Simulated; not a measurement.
# ScInAg2, HSE06: a self-consistent calculation at fixed positions

Program: an electronic-structure code (development build), plane waves with its own PAW datasets. The cell matches entry 1509650 of the Crystallography Open Database, at 1.037 times its volume per atom.

## Input

Lengths are in Å, energies in eV and positions fractional. Keys for the starting density, mixing and convergence are left out.

```yaml
crystal:
  lattice:
    - [0.0, 3.401411, 3.401411]
    - [3.401411, 0.0, 3.401411]
    - [3.401411, 3.401411, 0.0]
  atoms:
    - { symbol: Sc, position: [0.5, 0.5, 0.5] }
    - { symbol: In, position: [0.0, 0.0, 0.0] }
    - { symbol: Ag, position: [0.25, 0.25, 0.25] }
    - { symbol: Ag, position: [0.75, 0.75, 0.75] }
kpoints:
  mp_grid: { grid: [3, 3, 3], shift: [0, 0, 0] }
magnetization:
  spin_polarized: false
scf:
  occupations: { method: gaussian, width: 0.1917 }
hamiltonian:
  pseudopotentials: { kind: paw }
  xc: hse06
basis:
  ecutwfc: 420
```

## Result

The hybrid ran on the mesh above. Its free energy and density were then corrected to a 5×5×5 mesh, by adding the change that a PBE run showed between the two meshes.

- Free energy: -22926.6462 eV per cell, -5731.6615 eV per atom (its zero depends on the PAW datasets)
- Valence electrons: 62
- k-points at the start of the run: 4
- Spin: not polarised

Electrons near each atom are the smooth valence density's integral over a sphere (radii in Å: Sc 1.40, In 1.40, Ag 1.40). The spheres may overlap, only waves up to 11 Å⁻¹ are summed, and the values aren't ionic charges.

| Atom | Electrons |
|---|---|
| Sc 1 | 9.35 |
| In 2 | 11.50 |
| Ag 3 | 18.17 |
| Ag 4 | 18.17 |

Long-wave Fourier components of the smooth valence density, as its integral over the cell times exp(-iG·r), in electrons:

| h k l | d, Å | Re | Im |
|---|---|---|---|
| 0 0 1 | 3.928 | 1.68 | 0.00 |
| 0 1 0 | 3.928 | 1.68 | 0.00 |
| 1 0 0 | 3.928 | 1.68 | 0.00 |
| 1 1 1 | 3.928 | 1.68 | 0.00 |
| 0 1 1 | 3.401 | -12.3 | 0.00 |
| 1 0 1 | 3.401 | -12.3 | 0.00 |
| 1 1 0 | 3.401 | -12.3 | 0.00 |
| 0 1 -1 | 2.405 | 31.8 | 0.00 |
| 1 0 -1 | 2.405 | 31.8 | 0.00 |
| 1 1 2 | 2.405 | 31.8 | 0.00 |
| 1 2 1 | 2.405 | 31.8 | 0.00 |
| 1 -1 0 | 2.405 | 31.8 | 0.00 |
| 2 1 1 | 2.405 | 31.8 | 0.00 |
| 0 1 2 | 2.051 | 0.70 | 0.00 |

This state isn't known to be the ground state.
